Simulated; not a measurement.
# S4Rb2Pd3, PBE: a self-consistent calculation at fixed positions

Program: an electronic-structure code (development build), plane waves with its own PAW datasets. The cell is a known structure type with other elements put in, then strained and with its atoms displaced. It was generated, and needn't be a real material.

## Input

Lengths are in Å, energies in eV and positions fractional. Keys for the starting density, mixing and convergence are left out.

```yaml
crystal:
  lattice:
    - [3.193831, 0.087282, 5.112951]
    - [3.068519, -6.660201, -0.040481]
    - [2.938765, -0.08927, -4.960721]
  atoms:
    - { symbol: S, position: [0.55612, 0.218181, 0.221691] }
    - { symbol: S, position: [0.235477, 0.216879, 0.566147] }
    - { symbol: S, position: [0.453847, 0.779738, 0.785838] }
    - { symbol: S, position: [0.775507, 0.7814, 0.433131] }
    - { symbol: Rb, position: [0.165464, 0.670066, 0.157915] }
    - { symbol: Rb, position: [0.836467, 0.33441, 0.834425] }
    - { symbol: Pd, position: [0.502721, 0.005117, 0.494841] }
    - { symbol: Pd, position: [0.001513, 0.00551, 0.495544] }
    - { symbol: Pd, position: [0.502537, 0.997195, 0.000943] }
kpoints:
  mp_grid: { grid: [4, 3, 4], shift: [0.0, 0.0, 0.0] }
magnetization:
  spin_polarized: false
scf:
  occupations: { method: fermi_dirac }
  lower_state_search: "off"
hamiltonian:
  pseudopotentials: { kind: paw }
  xc: pbe
basis:
  ecutwfc: 420
```

## Result

- Free energy: -31066.8345 eV per cell, -3451.8705 eV per atom (its zero depends on the PAW datasets)
- Energy extrapolated to zero smearing: -31066.8338 eV per cell
- Valence electrons: 96
- k-points at the start of the run: 26
- Spin: not polarised

Electrons near each atom are the smooth valence density's integral over a sphere (radii in Å: S 1.32, Rb 1.40, Pd 1.40). The spheres may overlap, only waves up to 11 Å⁻¹ are summed, and the values aren't ionic charges.

| Atom | Electrons |
|---|---|
| S 1 | 5.73 |
| S 2 | 5.70 |
| S 3 | 5.64 |
| S 4 | 5.67 |
| Rb 5 | 7.46 |
| Rb 6 | 7.46 |
| Pd 7 | 17.98 |
| Pd 8 | 17.63 |
| Pd 9 | 17.99 |

Long-wave Fourier components of the smooth valence density, as the integral over the cell of the density times exp(-iG·r), in electrons:

| h k l | d, Å | Re | Im |
|---|---|---|---|
| 0 1 0 | 6.656 | 45.7 | -0.66 |
| 1 0 -1 | 5.030 | -11.5 | -0.21 |
| 1 0 0 | 4.996 | -15.9 | 0.55 |
| 1 1 0 | 4.938 | -16.0 | 0.14 |
| 0 1 1 | 4.810 | -15.2 | 0.48 |
| 0 0 1 | 4.748 | -14.5 | -0.89 |
| 1 -1 -1 | 4.082 | -21.1 | 0.50 |
| 1 1 -1 | 3.947 | -20.5 | -0.18 |
| 1 -1 0 | 3.445 | -19.2 | 0.35 |
| 1 2 0 | 3.388 | -19.0 | 0.07 |
| 0 2 1 | 3.386 | -19.3 | 1.45 |
| 0 2 0 | 3.328 | 21.3 | -1.25 |
| 0 1 -1 | 3.321 | -19.1 | 2.43 |
| 1 1 1 | 3.063 | 7.50 | -0.34 |

This state isn't known to be the ground state.
